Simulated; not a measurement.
# ICu3, PBE: a self-consistent calculation at fixed positions

Program: an electronic-structure code (development build), plane waves with its own PAW datasets. The cell is a known structure type with other elements put in, at an estimated volume. It was generated, and needn't be a real material.

## Input

Lengths are in Å, energies in eV and positions fractional. Keys for the starting density, mixing and convergence are left out.

```yaml
crystal:
  lattice:
    - [4.192403, 0.0, 0.0]
    - [0.0, 4.192403, 0.0]
    - [0.0, 0.0, 4.192403]
  atoms:
    - { symbol: I, position: [0.0, 0.0, 0.0] }
    - { symbol: Cu, position: [0.0, 0.5, 0.5] }
    - { symbol: Cu, position: [0.5, 0.0, 0.5] }
    - { symbol: Cu, position: [0.5, 0.5, 0.0] }
kpoints:
  mp_grid: { grid: [4, 4, 4], shift: [0.5, 0.5, 0.5] }
magnetization:
  spin_polarized: false
scf:
  occupations: { method: fermi_dirac }
  lower_state_search: "off"
hamiltonian:
  pseudopotentials: { kind: paw }
  xc: pbe
basis:
  ecutwfc: 420
```

## Result

- Free energy: -27386.0947 eV per cell, -6846.5237 eV per atom (its zero depends on the PAW datasets)
- Energy extrapolated to zero smearing: -27386.0662 eV per cell
- Valence electrons: 74
- k-points at the start of the run: 4
- Spin: not polarised

Electrons near each atom are the smooth valence density's integral over a sphere (radii in Å: I 1.40, Cu 1.40). The spheres may overlap, only waves up to 11 Å⁻¹ are summed, and the values aren't ionic charges.

| Atom | Electrons |
|---|---|
| I 1 | 15.03 |
| Cu 2 | 18.18 |
| Cu 3 | 18.18 |
| Cu 4 | 18.18 |

Long-wave Fourier components of the smooth valence density, as its integral over the cell times exp(-iG·r), in electrons:

| h k l | d, Å | Re | Im |
|---|---|---|---|
| 0 0 1 | 4.192 | -3.79 | 0.00 |
| 0 1 0 | 4.192 | -3.79 | 0.00 |
| 1 0 0 | 4.192 | -3.79 | 0.00 |
| 0 1 1 | 2.965 | -4.48 | 0.00 |
| 0 1 -1 | 2.965 | -4.48 | 0.00 |
| 1 0 1 | 2.965 | -4.48 | 0.00 |
| 1 0 -1 | 2.965 | -4.48 | 0.00 |
| 1 1 0 | 2.965 | -4.48 | 0.00 |
| 1 -1 0 | 2.965 | -4.48 | 0.00 |
| 1 1 1 | 2.421 | 47.2 | 0.00 |
| 1 1 -1 | 2.421 | 47.2 | 0.00 |
| 1 -1 1 | 2.421 | 47.2 | 0.00 |
| 1 -1 -1 | 2.421 | 47.2 | 0.00 |
| 0 0 2 | 2.096 | 42.3 | 0.00 |

This state isn't known to be the ground state.
